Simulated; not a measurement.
# Al4I2La4, r2SCAN: a self-consistent calculation at fixed positions

Program: an electronic-structure code (development build), plane waves with its own PAW datasets. The cell matches entry 1535086 of the Crystallography Open Database, at 1.027 times its volume per atom.

## Input

Lengths are in Å, energies in eV and positions fractional. Keys for the starting density, mixing and convergence are left out.

```yaml
crystal:
  lattice:
    - [4.41104, 0.0, 0.0]
    - [-2.20552, 3.820073, 0.0]
    - [0.0, 0.0, 17.763019]
  atoms:
    - { symbol: Al, position: [0.6667, 0.3333, 0.006] }
    - { symbol: Al, position: [0.3334, 0.6667, 0.506] }
    - { symbol: Al, position: [0.6667, 0.3333, 0.494] }
    - { symbol: Al, position: [0.3333, 0.6666, 0.994] }
    - { symbol: I, position: [0.3333, 0.6667, 0.25] }
    - { symbol: I, position: [0.6666, 0.3333, 0.75] }
    - { symbol: La, position: [0.0, 0.0, 0.11982] }
    - { symbol: La, position: [0.0, 0.0, 0.61982] }
    - { symbol: La, position: [0.0, 0.0, 0.38018] }
    - { symbol: La, position: [0.0, 0.0, 0.88018] }
kpoints:
  mp_grid: { grid: [5, 5, 1], shift: [0.0, 0.0, 0.0] }
magnetization:
  spin_polarized: false
scf:
  occupations: { method: fermi_dirac }
  lower_state_search: "off"
hamiltonian:
  pseudopotentials: { kind: paw }
  xc: r2scan
basis:
  ecutwfc: 500
```

## Result

- Free energy: -42285.7447 eV per cell, -4228.5745 eV per atom (its zero depends on the PAW datasets)
- Energy extrapolated to zero smearing: -42285.6563 eV per cell
- Valence electrons: 90
- k-points at the start of the run: 13
- Spin: not polarised

Electrons near each atom are the smooth valence density's integral over a sphere (radii in Å: Al 1.40, I 1.40, La 1.40). The spheres may overlap, only waves up to 11 Å⁻¹ are summed, and the values aren't ionic charges.

| Atom | Electrons |
|---|---|
| Al 1 | 2.21 |
| Al 2 | 2.20 |
| Al 3 | 2.20 |
| Al 4 | 2.21 |
| I 5 | 15.16 |
| I 6 | 15.16 |
| La 7 | 8.17 |
| La 8 | 8.17 |
| La 9 | 8.17 |
| La 10 | 8.17 |

Long-wave Fourier components of the smooth valence density, as its integral over the cell times exp(-iG·r), in electrons:

| h k l | d, Å | Re | Im |
|---|---|---|---|
| 0 0 2 | 8.882 | -18.7 | 0.00 |
| 0 0 4 | 4.441 | 5.81 | 0.00 |
| 0 1 0 | 3.820 | 7.90 | 0.00 |
| 1 0 0 | 3.820 | 7.89 | 0.00 |
| 1 -1 0 | 3.820 | 7.89 | 0.00 |
| 0 1 1 | 3.735 | 20.4 | 0.00 |
| 0 1 -1 | 3.735 | -20.4 | 0.00 |
| 1 0 1 | 3.735 | -20.4 | -0.01 |
| 1 0 -1 | 3.735 | 20.4 | 0.01 |
| 1 -1 1 | 3.735 | 20.4 | 0.01 |
| 1 -1 -1 | 3.735 | -20.4 | -0.01 |
| 0 1 2 | 3.509 | 11.0 | 0.00 |
| 0 1 -2 | 3.509 | 11.0 | 0.00 |
| 1 0 2 | 3.509 | 11.0 | 0.00 |

This state isn't known to be the ground state.
